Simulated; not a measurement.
# F2O2Cl2Pb4, r2SCAN: a self-consistent calculation at fixed positions

Program: an electronic-structure code (development build), plane waves with its own PAW datasets. The cell is strained, with displaced atoms. It was generated, and needn't be a real material.

## Input

Lengths are in Å, energies in eV and positions fractional. Keys for the starting density, mixing and convergence are left out.

```yaml
crystal:
  lattice:
    - [-5.858144, 0.035623, -0.014845]
    - [0.035467, -5.481019, 0.112236]
    - [-0.001551, 2.61762, 6.090242]
  atoms:
    - { symbol: F, position: [0.500026, 0.247251, 0.495644] }
    - { symbol: F, position: [0.50435, 0.73999, 0.504209] }
    - { symbol: O, position: [0.989833, 0.240244, 0.481633] }
    - { symbol: O, position: [0.000352, 0.75221, 0.502148] }
    - { symbol: Cl, position: [0.774544, 0.241206, 0.986556] }
    - { symbol: Cl, position: [0.226988, 0.741679, 0.991767] }
    - { symbol: Pb, position: [0.765526, 0.893999, 0.294656] }
    - { symbol: Pb, position: [0.206165, 0.401449, 0.292078] }
    - { symbol: Pb, position: [0.784857, 0.595739, 0.699075] }
    - { symbol: Pb, position: [0.223933, 0.104996, 0.703671] }
kpoints:
  mp_grid: { grid: [3, 4, 3], shift: [0.5, 0.5, 0.5] }
magnetization:
  spin_polarized: false
scf:
  occupations: { method: fermi_dirac }
  lower_state_search: "off"
hamiltonian:
  pseudopotentials: { kind: paw }
  xc: r2scan
basis:
  ecutwfc: 500
```

## Result

- Free energy: -52613.4246 eV per cell, -5261.3425 eV per atom (its zero depends on the PAW datasets)
- Energy extrapolated to zero smearing: -52613.4246 eV per cell
- Valence electrons: 96
- k-points at the start of the run: 18
- Spin: not polarised

Electrons near each atom are the smooth valence density's integral over a sphere (radii in Å: F 0.96, O 0.95, Cl 1.28, Pb 1.40). The spheres may overlap, only waves up to 11 Å⁻¹ are summed, and the values aren't ionic charges.

| Atom | Electrons |
|---|---|
| F 1 | 6.73 |
| F 2 | 6.73 |
| O 3 | 5.73 |
| O 4 | 5.73 |
| Cl 5 | 6.21 |
| Cl 6 | 6.21 |
| Pb 7 | 11.90 |
| Pb 8 | 11.94 |
| Pb 9 | 11.94 |
| Pb 10 | 11.86 |

Long-wave Fourier components of the smooth valence density, as its integral over the cell times exp(-iG·r), in electrons:

| h k l | d, Å | Re | Im |
|---|---|---|---|
| 0 0 1 | 6.143 | -25.7 | 0.02 |
| 1 0 0 | 5.858 | 8.31 | 0.79 |
| 0 1 0 | 5.080 | -0.57 | -0.09 |
| 0 1 -1 | 4.929 | 0.19 | -0.24 |
| 1 0 -1 | 4.249 | 1.04 | -0.62 |
| 1 0 1 | 4.229 | 1.60 | -1.33 |
| 1 -1 0 | 3.864 | 11.0 | 1.04 |
| 1 1 0 | 3.812 | -13.2 | -0.36 |
| 1 -1 1 | 3.789 | 13.8 | 0.96 |
| 1 1 -1 | 3.755 | -11.4 | -0.64 |
| 0 1 1 | 3.345 | 0.01 | -0.20 |
| 0 1 -2 | 3.218 | -1.36 | -0.18 |
| 0 0 2 | 3.071 | 1.71 | 1.08 |
| 2 0 0 | 2.929 | -13.7 | -1.33 |

This state isn't known to be the ground state.
